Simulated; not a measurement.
# H4Zn8, r2SCAN: a self-consistent calculation at fixed positions

Program: an electronic-structure code (development build), plane waves with its own PAW datasets. The cell is a known structure type with other elements put in, then strained and with its atoms displaced. It was generated, and needn't be a real material.

## Input

Lengths are in Å, energies in eV and positions fractional. Keys for the starting density, mixing and convergence are left out.

```yaml
crystal:
  lattice:
    - [10.636922, -0.017738, -0.011375]
    - [-0.0052, 3.20555, -0.005179]
    - [-1.169972, -0.009027, 6.507329]
  atoms:
    - { symbol: H, position: [0.097341, 0.244725, 0.378903] }
    - { symbol: H, position: [0.904688, 0.749332, 0.611171] }
    - { symbol: H, position: [0.606091, 0.21004, 0.634371] }
    - { symbol: H, position: [0.397143, 0.746109, 0.346943] }
    - { symbol: Zn, position: [0.528193, 0.225134, 0.366111] }
    - { symbol: Zn, position: [0.479692, 0.785567, 0.652145] }
    - { symbol: Zn, position: [0.910766, 0.256317, 0.796061] }
    - { symbol: Zn, position: [0.081798, 0.762287, 0.205928] }
    - { symbol: Zn, position: [0.917503, 0.204748, 0.418406] }
    - { symbol: Zn, position: [0.091318, 0.739551, 0.598491] }
    - { symbol: Zn, position: [0.28603, 0.282344, 0.473321] }
    - { symbol: Zn, position: [0.724736, 0.719568, 0.545463] }
kpoints:
  mp_grid: { grid: [2, 6, 3], shift: [0.5, 0.0, 0.0] }
magnetization:
  spin_polarized: false
scf:
  occupations: { method: fermi_dirac }
  lower_state_search: "off"
hamiltonian:
  pseudopotentials: { kind: paw }
  xc: r2scan
basis:
  ecutwfc: 500
```

## Result

- Free energy: -26660.6332 eV per cell, -2221.7194 eV per atom (its zero depends on the PAW datasets)
- Energy extrapolated to zero smearing: -26660.5810 eV per cell
- Valence electrons: 100
- k-points at the start of the run: 18
- Spin: not polarised

Electrons near each atom are the smooth valence density's integral over a sphere (radii in Å: H 0.66, Zn 1.40). The spheres may overlap, only waves up to 11 Å⁻¹ are summed, and the values aren't ionic charges.

| Atom | Electrons |
|---|---|
| H 1 | 0.62 |
| H 2 | 0.63 |
| H 3 | 0.60 |
| H 4 | 0.56 |
| Zn 5 | 11.21 |
| Zn 6 | 11.17 |
| Zn 7 | 11.07 |
| Zn 8 | 11.04 |
| Zn 9 | 11.28 |
| Zn 10 | 11.22 |
| Zn 11 | 11.09 |
| Zn 12 | 11.14 |

Long-wave Fourier components of the smooth valence density, as its integral over the cell times exp(-iG·r), in electrons:

| h k l | d, Å | Re | Im |
|---|---|---|---|
| 1 0 0 | 10.467 | 12.4 | 0.63 |
| 0 0 1 | 6.506 | -49.6 | 2.87 |
| 1 0 -1 | 6.028 | 15.0 | 0.40 |
| 2 0 0 | 5.234 | 21.0 | 0.26 |
| 1 0 1 | 5.131 | -1.47 | -0.58 |
| 2 0 -1 | 4.487 | 10.5 | 0.98 |
| 2 0 1 | 3.764 | -9.39 | -1.37 |
| 3 0 0 | 3.489 | -7.97 | 0.20 |
| 3 0 -1 | 3.332 | 1.25 | 1.90 |
| 1 0 -2 | 3.276 | 1.36 | 0.66 |
| 0 0 2 | 3.253 | 4.33 | -2.09 |
| 0 1 0 | 3.205 | 2.23 | 0.25 |
| 1 -1 0 | 3.068 | -4.29 | 0.37 |
| 1 1 0 | 3.062 | 2.80 | 1.94 |

This state isn't known to be the ground state.
